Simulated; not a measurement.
# Ni4Sb4Se3, a composed functional: a self-consistent calculation at fixed positions

Program: an electronic-structure code (development build), plane waves with its own PAW datasets. The cell is a crystal's, with a point defect. It was generated, and needn't be a real material.

## Input

Lengths are in Å, energies in eV and positions fractional. Keys for the starting density, mixing and convergence are left out.

```yaml
crystal:
  lattice:
    - [6.163837, -0.053888, 0.133929]
    - [-0.053888, 6.072926, 0.060441]
    - [0.133929, 0.060441, 6.184527]
  atoms:
    - { symbol: Ni, position: [0.927787, 0.961588, 0.975956] }
    - { symbol: Ni, position: [0.49959, 0.952122, 0.482174] }
    - { symbol: Ni, position: [0.447517, 0.476215, 0.943765] }
    - { symbol: Ni, position: [0.022931, 0.528644, 0.528371] }
    - { symbol: Sb, position: [0.69533, 0.597777, 0.633529] }
    - { symbol: Sb, position: [0.875677, 0.414135, 0.071841] }
    - { symbol: Sb, position: [0.094418, 0.866312, 0.384868] }
    - { symbol: Sb, position: [0.326965, 0.092113, 0.887082] }
    - { symbol: Se, position: [0.353408, 0.355657, 0.391755] }
    - { symbol: Se, position: [0.123418, 0.6402, 0.84932] }
    - { symbol: Se, position: [0.838548, 0.096909, 0.581152] }
kpoints:
  mp_grid: { grid: [3, 3, 3], shift: [0.0, 0.0, 0.0] }
magnetization:
  spin_polarized: false
scf:
  occupations: { method: fermi_dirac }
  lower_state_search: "off"
hamiltonian:
  pseudopotentials: { kind: paw }
  xc: { exchange: { slater: 0.7, rpbe: 0.3 }, correlation: pbe }
basis:
  ecutwfc: 420
```

## Result

- Free energy: -64613.5925 eV per cell, -5873.9630 eV per atom (its zero depends on the PAW datasets)
- Energy extrapolated to zero smearing: -64613.4901 eV per cell
- Valence electrons: 180
- k-points at the start of the run: 14
- Spin: not polarised

Electrons near each atom are the smooth valence density's integral over a sphere (radii in Å: Ni 1.38, Sb 1.40, Se 1.40). The spheres may overlap, only waves up to 11 Å⁻¹ are summed, and the values aren't ionic charges.

| Atom | Electrons |
|---|---|
| Ni 1 | 17.41 |
| Ni 2 | 17.46 |
| Ni 3 | 17.63 |
| Ni 4 | 18.41 |
| Sb 5 | 13.34 |
| Sb 6 | 13.05 |
| Sb 7 | 13.30 |
| Sb 8 | 12.97 |
| Se 9 | 14.84 |
| Se 10 | 15.39 |
| Se 11 | 15.10 |

Long-wave Fourier components of the smooth valence density, as its integral over the cell times exp(-iG·r), in electrons:

| h k l | d, Å | Re | Im |
|---|---|---|---|
| 0 0 1 | 6.179 | -13.1 | 22.8 |
| 1 0 0 | 6.159 | 17.6 | -7.27 |
| 0 1 0 | 6.071 | -9.16 | 4.31 |
| 1 0 1 | 4.460 | -0.91 | -4.15 |
| 0 1 1 | 4.375 | -16.6 | -11.4 |
| 1 -1 0 | 4.364 | 0.44 | -9.66 |
| 0 1 -1 | 4.287 | 0.40 | -0.66 |
| 1 1 0 | 4.285 | 1.23 | 23.6 |
| 1 0 -1 | 4.270 | 10.1 | -6.83 |
| 1 1 1 | 3.597 | 27.9 | 1.61 |
| 1 -1 1 | 3.592 | 23.4 | -9.28 |
| 1 -1 -1 | 3.537 | 28.1 | -6.58 |
| 1 1 -1 | 3.450 | 31.7 | 0.97 |
| 0 0 2 | 3.090 | 61.6 | 24.9 |

This state isn't known to be the ground state.
